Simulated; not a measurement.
# B, PBE: a self-consistent calculation at fixed positions

Program: an electronic-structure code (development build), plane waves with its own PAW datasets. The system is an isolated atom, molecule or cluster in a periodic box.

## Input

Lengths are in Å, energies in eV and positions fractional. Keys for the starting density, mixing and convergence are left out.

```yaml
crystal:
  lattice:
    - [8.342425, 0.0, 0.0]
    - [0.0, 5.292889, 0.0]
    - [0.0, 0.0, 7.086292]
  atoms:
    - { symbol: B, position: [0.874331, 0.250032, 0.900561] }
kpoints:
  mp_grid: { grid: [1, 1, 1], shift: [0.0, 0.0, 0.0] }
magnetization:
  spin_polarized: false
scf:
  occupations: { method: fermi_dirac }
  lower_state_search: "off"
hamiltonian:
  pseudopotentials: { kind: paw }
  xc: pbe
basis:
  ecutwfc: 420
```

## Result

- Free energy: -149.5118 eV per cell, -149.5118 eV per atom (its zero depends on the PAW datasets)
- Energy extrapolated to zero smearing: -149.3867 eV per cell
- Valence electrons: 3
- k-points at the start of the run: 1
- Spin: not polarised

Electrons near each atom are the smooth valence density's integral over a sphere (radii in Å: B 1.15). The spheres may overlap, only waves up to 11 Å⁻¹ are summed, and the values aren't ionic charges.

| Atom | Electrons |
|---|---|
| B 1 | 1.87 |

Long-wave Fourier components of the smooth valence density, as its integral over the cell times exp(-iG·r), in electrons:

| h k l | d, Å | Re | Im |
|---|---|---|---|
| 1 0 0 | 8.342 | 1.82 | 1.83 |
| 0 0 1 | 7.086 | 2.00 | 1.44 |
| 1 0 1 | 5.401 | 0.33 | 2.11 |
| 1 0 -1 | 5.401 | 2.11 | 0.35 |
| 0 1 0 | 5.293 | 0.00 | -2.22 |
| 1 1 0 | 4.469 | 1.38 | -1.36 |
| 1 -1 0 | 4.469 | -1.38 | 1.36 |
| 0 1 1 | 4.241 | 1.08 | -1.50 |
| 0 1 -1 | 4.241 | -1.08 | -1.50 |
| 2 0 0 | 4.171 | -0.01 | 1.71 |
| 1 1 1 | 3.780 | 1.61 | -0.25 |
| 1 1 -1 | 3.780 | 0.27 | -1.61 |
| 1 -1 1 | 3.780 | -1.61 | 0.25 |
| 1 -1 -1 | 3.780 | -0.27 | 1.61 |

This state isn't known to be the ground state.
